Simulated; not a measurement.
# Pd2Ga4Tm2, PBE: a self-consistent calculation at fixed positions

Program: an electronic-structure code (development build), plane waves with its own PAW datasets. The cell is strained, with displaced atoms. It was generated, and needn't be a real material.

## Input

Lengths are in Å, energies in eV and positions fractional. Keys for the starting density, mixing and convergence are left out.

```yaml
crystal:
  lattice:
    - [4.402426, -0.005162, -0.001931]
    - [2.207129, -5.051851, 0.002633]
    - [0.002916, 0.004742, -6.641371]
  atoms:
    - { symbol: Pd, position: [0.788525, 0.39631, 0.751189] }
    - { symbol: Pd, position: [0.226212, 0.588787, 0.241723] }
    - { symbol: Ga, position: [0.36583, 0.254645, 0.940197] }
    - { symbol: Ga, position: [0.609414, 0.742365, 0.432677] }
    - { symbol: Ga, position: [0.621243, 0.740171, 0.062249] }
    - { symbol: Ga, position: [0.38167, 0.241285, 0.560501] }
    - { symbol: Tm, position: [0.090966, 0.823076, 0.752785] }
    - { symbol: Tm, position: [0.914606, 0.172338, 0.249391] }
kpoints:
  mp_grid: { grid: [5, 4, 3], shift: [0.5, 0.0, 0.5] }
magnetization:
  spin_polarized: true
scf:
  occupations: { method: cold, width: 0.0744 }
hamiltonian:
  pseudopotentials: { kind: paw }
  xc: pbe
basis:
  ecutwfc: 420
```

## Result

- Free energy: -54906.4061 eV per cell, -6863.3008 eV per atom (its zero depends on the PAW datasets)
- Energy extrapolated to zero smearing: -54906.4049 eV per cell
- Valence electrons: 134
- k-points at the start of the run: 31
- Spin: collinear
- Total spin moment of the cell: about 2.9 μB

Electrons near each atom are the smooth valence density's integral over a sphere (radii in Å: Pd 1.40, Ga 1.40, Tm 1.40). The spheres may overlap, only waves up to 11 Å⁻¹ are summed, and the values aren't ionic charges. The spin moments are the program's own, from other spheres that don't overlap.

| Atom | Electrons | Spin moment, μB |
|---|---|---|
| Pd 1 | 17.43 | 0.00 |
| Pd 2 | 17.46 | 0.00 |
| Ga 3 | 12.18 | 0.00 |
| Ga 4 | 12.19 | 0.00 |
| Ga 5 | 12.21 | 0.00 |
| Ga 6 | 12.16 | 0.00 |
| Tm 7 | 20.85 | 1.41 |
| Tm 8 | 20.85 | 1.41 |

Long-wave Fourier components of the smooth valence density, as its integral over the cell times exp(-iG·r), in electrons:

| h k l | d, Å | Re | Im |
|---|---|---|---|
| 0 0 1 | 6.641 | 1.59 | -0.62 |
| 0 1 0 | 5.049 | -8.26 | -0.94 |
| 1 1 0 | 4.039 | 14.2 | -2.01 |
| 1 0 0 | 4.032 | 6.03 | -1.83 |
| 0 1 -1 | 4.022 | -1.03 | -0.17 |
| 0 1 1 | 4.017 | -1.92 | 1.47 |
| 1 1 1 | 3.451 | -4.91 | 0.46 |
| 1 1 -1 | 3.451 | 4.92 | 1.14 |
| 1 0 1 | 3.449 | 4.20 | 0.84 |
| 1 0 -1 | 3.445 | -1.39 | -2.37 |
| 0 0 2 | 3.321 | -31.2 | -0.30 |
| 0 1 -2 | 2.776 | 4.00 | -0.62 |
| 0 1 2 | 2.773 | 3.37 | 0.53 |
| 1 2 0 | 2.677 | 5.55 | 1.73 |

This state isn't known to be the ground state. An open f shell has many self-consistent states, and a run often ends in a higher one.
